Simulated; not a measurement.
# In4As4Ca2, PBE: a self-consistent calculation at fixed positions

Program: an electronic-structure code (development build), plane waves with its own PAW datasets. The cell is strained, with displaced atoms. It was generated, and needn't be a real material.

## Input

Lengths are in Å, energies in eV and positions fractional. Keys for the starting density, mixing and convergence are left out.

```yaml
crystal:
  lattice:
    - [4.140258, -0.000802, 0.032161]
    - [-2.070824, 3.595617, -0.03115]
    - [0.137428, -0.07436, 17.887376]
  atoms:
    - { symbol: In, position: [0.298726, 0.653018, 0.177302] }
    - { symbol: In, position: [0.678536, 0.300934, 0.673419] }
    - { symbol: In, position: [0.295552, 0.703064, 0.3328] }
    - { symbol: In, position: [0.778123, 0.376322, 0.818502] }
    - { symbol: As, position: [0.345817, 0.666226, 0.617018] }
    - { symbol: As, position: [0.626129, 0.391045, 0.098773] }
    - { symbol: As, position: [0.354428, 0.6675, 0.896284] }
    - { symbol: As, position: [0.675094, 0.349201, 0.405344] }
    - { symbol: Ca, position: [0.948129, 0.978342, 0.001689] }
    - { symbol: Ca, position: [0.002851, 0.998431, 0.496702] }
kpoints:
  mp_grid: { grid: [5, 5, 1], shift: [0.5, 0.0, 0.5] }
magnetization:
  spin_polarized: false
scf:
  occupations: { method: fermi_dirac }
  lower_state_search: "off"
hamiltonian:
  pseudopotentials: { kind: paw }
  xc: pbe
basis:
  ecutwfc: 420
```

## Result

- Free energy: -45454.4377 eV per cell, -4545.4438 eV per atom (its zero depends on the PAW datasets)
- Energy extrapolated to zero smearing: -45454.4328 eV per cell
- Valence electrons: 132
- k-points at the start of the run: 13
- Spin: not polarised

Electrons near each atom are the smooth valence density's integral over a sphere (radii in Å: In 1.40, As 1.40, Ca 1.40). The spheres may overlap, only waves up to 11 Å⁻¹ are summed, and the values aren't ionic charges.

| Atom | Electrons |
|---|---|
| In 1 | 11.45 |
| In 2 | 11.64 |
| In 3 | 11.49 |
| In 4 | 11.51 |
| As 5 | 14.22 |
| As 6 | 14.17 |
| As 7 | 14.14 |
| As 8 | 14.22 |
| Ca 9 | 8.47 |
| Ca 10 | 8.45 |

Long-wave Fourier components of the smooth valence density, as its integral over the cell times exp(-iG·r), in electrons:

| h k l | d, Å | Re | Im |
|---|---|---|---|
| 0 0 1 | 17.885 | -0.69 | 2.11 |
| 0 0 2 | 8.943 | 5.17 | -0.39 |
| 0 0 3 | 5.962 | 2.45 | -5.61 |
| 0 0 4 | 4.471 | -39.0 | 5.57 |
| 0 1 0 | 3.595 | -30.3 | 5.32 |
| 1 -1 0 | 3.588 | -26.5 | 0.92 |
| 1 0 0 | 3.587 | -21.3 | 1.57 |
| 0 0 5 | 3.577 | 1.81 | -8.38 |
| 0 1 -1 | 3.530 | -8.72 | 3.43 |
| 1 -1 1 | 3.530 | 1.31 | -2.12 |
| 1 0 1 | 3.523 | -8.04 | 1.84 |
| 0 1 1 | 3.519 | 0.52 | 3.37 |
| 1 0 -1 | 3.511 | 6.41 | -0.73 |
| 1 -1 -1 | 3.506 | 11.3 | 7.19 |

This state isn't known to be the ground state.
